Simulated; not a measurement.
# BaMg2Li2Si2, r2SCAN: a self-consistent calculation at fixed positions

Program: an electronic-structure code (development build), plane waves with its own PAW datasets. The cell is a known structure type with other elements put in, at an estimated volume. It was generated, and needn't be a real material.

## Input

Lengths are in Å, energies in eV and positions fractional. Keys for the starting density, mixing and convergence are left out.

```yaml
crystal:
  lattice:
    - [4.608782, 0.0, 0.0]
    - [-2.304391, 3.991323, 0.0]
    - [0.0, -2.660879, 8.716701]
  atoms:
    - { symbol: Ba, position: [0.0, 0.0, 0.0] }
    - { symbol: Mg, position: [0.86435, 0.7287, 0.59305] }
    - { symbol: Mg, position: [0.13565, 0.2713, 0.40695] }
    - { symbol: Li, position: [0.4296, 0.8592, 0.2888] }
    - { symbol: Li, position: [0.5704, 0.1408, 0.7112] }
    - { symbol: Si, position: [0.75706, 0.51412, 0.27118] }
    - { symbol: Si, position: [0.24294, 0.48588, 0.72882] }
kpoints:
  mp_grid: { grid: [5, 5, 2], shift: [0.0, 0.0, 0.0] }
magnetization:
  spin_polarized: false
scf:
  occupations: { method: fermi_dirac }
  lower_state_search: "off"
hamiltonian:
  pseudopotentials: { kind: paw }
  xc: r2scan
basis:
  ecutwfc: 500
```

## Result

- Free energy: -11508.2091 eV per cell, -1644.0299 eV per atom (its zero depends on the PAW datasets)
- Energy extrapolated to zero smearing: -11508.1960 eV per cell
- Valence electrons: 44
- k-points at the start of the run: 18
- Spin: not polarised

Electrons near each atom are the smooth valence density's integral over a sphere (radii in Å: Ba 1.40, Mg 1.40, Li 1.40, Si 1.40). The spheres may overlap, only waves up to 11 Å⁻¹ are summed, and the values aren't ionic charges.

| Atom | Electrons |
|---|---|
| Ba 1 | 7.34 |
| Mg 2 | 8.90 |
| Mg 3 | 8.90 |
| Li 4 | 2.75 |
| Li 5 | 2.75 |
| Si 6 | 3.19 |
| Si 7 | 3.19 |

Long-wave Fourier components of the smooth valence density, as its integral over the cell times exp(-iG·r), in electrons:

| h k l | d, Å | Re | Im |
|---|---|---|---|
| 0 0 1 | 8.717 | -9.47 | 0.00 |
| 0 0 2 | 4.358 | 3.38 | 0.00 |
| 1 0 0 | 3.946 | 11.9 | 0.00 |
| 1 -1 0 | 3.946 | 11.9 | 0.00 |
| 0 1 -1 | 3.946 | 11.9 | 0.00 |
| 1 0 -1 | 3.817 | 1.56 | 0.00 |
| 1 -1 1 | 3.817 | 1.56 | 0.00 |
| 0 1 0 | 3.817 | 1.56 | 0.00 |
| 0 1 -2 | 3.407 | -7.89 | 0.00 |
| 1 0 1 | 3.407 | -7.89 | 0.00 |
| 1 -1 -1 | 3.407 | -7.89 | 0.00 |
| 0 1 1 | 3.173 | 0.29 | 0.00 |
| 1 0 -2 | 3.173 | 0.29 | 0.00 |
| 1 -1 2 | 3.173 | 0.29 | 0.00 |

This state isn't known to be the ground state.
